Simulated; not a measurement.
# Lu2Be2, a composed functional: a self-consistent calculation at fixed positions

Program: an electronic-structure code (development build), plane waves with its own PAW datasets. The cell is a known structure type with other elements put in, at an estimated volume. It was generated, and needn't be a real material.

## Input

Lengths are in Å, energies in eV and positions fractional. Keys for the starting density, mixing and convergence are left out.

```yaml
crystal:
  lattice:
    - [4.093887, 0.0, 0.0]
    - [2.046944, -4.880454, 0.0]
    - [0.0, 0.0, -3.654646]
  atoms:
    - { symbol: Lu, position: [0.132, 0.736, 0.75] }
    - { symbol: Lu, position: [0.868, 0.264, 0.25] }
    - { symbol: Be, position: [0.422, 0.156, 0.75] }
    - { symbol: Be, position: [0.578, 0.844, 0.25] }
kpoints:
  mp_grid: { grid: [3, 3, 3], shift: [0, 0, 0] }
magnetization:
  spin_polarized: false
scf:
  occupations: { method: fermi_dirac, width: 0.0128 }
hamiltonian:
  pseudopotentials: { kind: paw }
  xc:
    exchange: pbe
    correlation: pbe
    exx: [{ coeff: 0.155, omega: 0.866 }, { coeff: 0.037 }]
basis:
  ecutwfc: 420
```

## Result

The hybrid ran on the mesh above. Its free energy and density were then corrected to a 5×4×5 mesh, by adding the change that a PBE run showed between the two meshes.

- Free energy: -29648.6986 eV per cell, -7412.1747 eV per atom (its zero depends on the PAW datasets)
- Valence electrons: 54
- k-points at the start of the run: 8
- Spin: not polarised

Electrons near each atom are the smooth valence density's integral over a sphere (radii in Å: Lu 1.40, Be 1.31). The spheres may overlap, only waves up to 11 Å⁻¹ are summed, and the values aren't ionic charges.

| Atom | Electrons |
|---|---|
| Lu 1 | 22.92 |
| Lu 2 | 22.92 |
| Be 3 | 1.89 |
| Be 4 | 1.89 |

Long-wave Fourier components of the smooth valence density, as its integral over the cell times exp(-iG·r), in electrons:

| h k l | d, Å | Re | Im |
|---|---|---|---|
| 0 1 0 | 4.880 | -2.19 | 0.00 |
| 1 0 0 | 3.775 | 24.3 | 0.00 |
| 1 1 0 | 3.775 | 24.4 | 0.00 |
| 0 1 1 | 2.925 | -32.7 | 0.00 |
| 0 1 -1 | 2.925 | 32.7 | 0.00 |
| 1 0 1 | 2.626 | 23.6 | 0.00 |
| 1 0 -1 | 2.626 | -23.6 | 0.00 |
| 1 1 1 | 2.626 | -23.6 | 0.00 |
| 1 1 -1 | 2.626 | 23.6 | 0.00 |
| 1 2 0 | 2.547 | -24.6 | 0.00 |
| 1 -1 0 | 2.547 | -24.6 | 0.00 |
| 0 2 0 | 2.440 | -29.8 | 0.00 |
| 1 2 1 | 2.090 | -16.0 | 0.00 |
| 1 2 -1 | 2.090 | 16.0 | 0.00 |

This state isn't known to be the ground state.
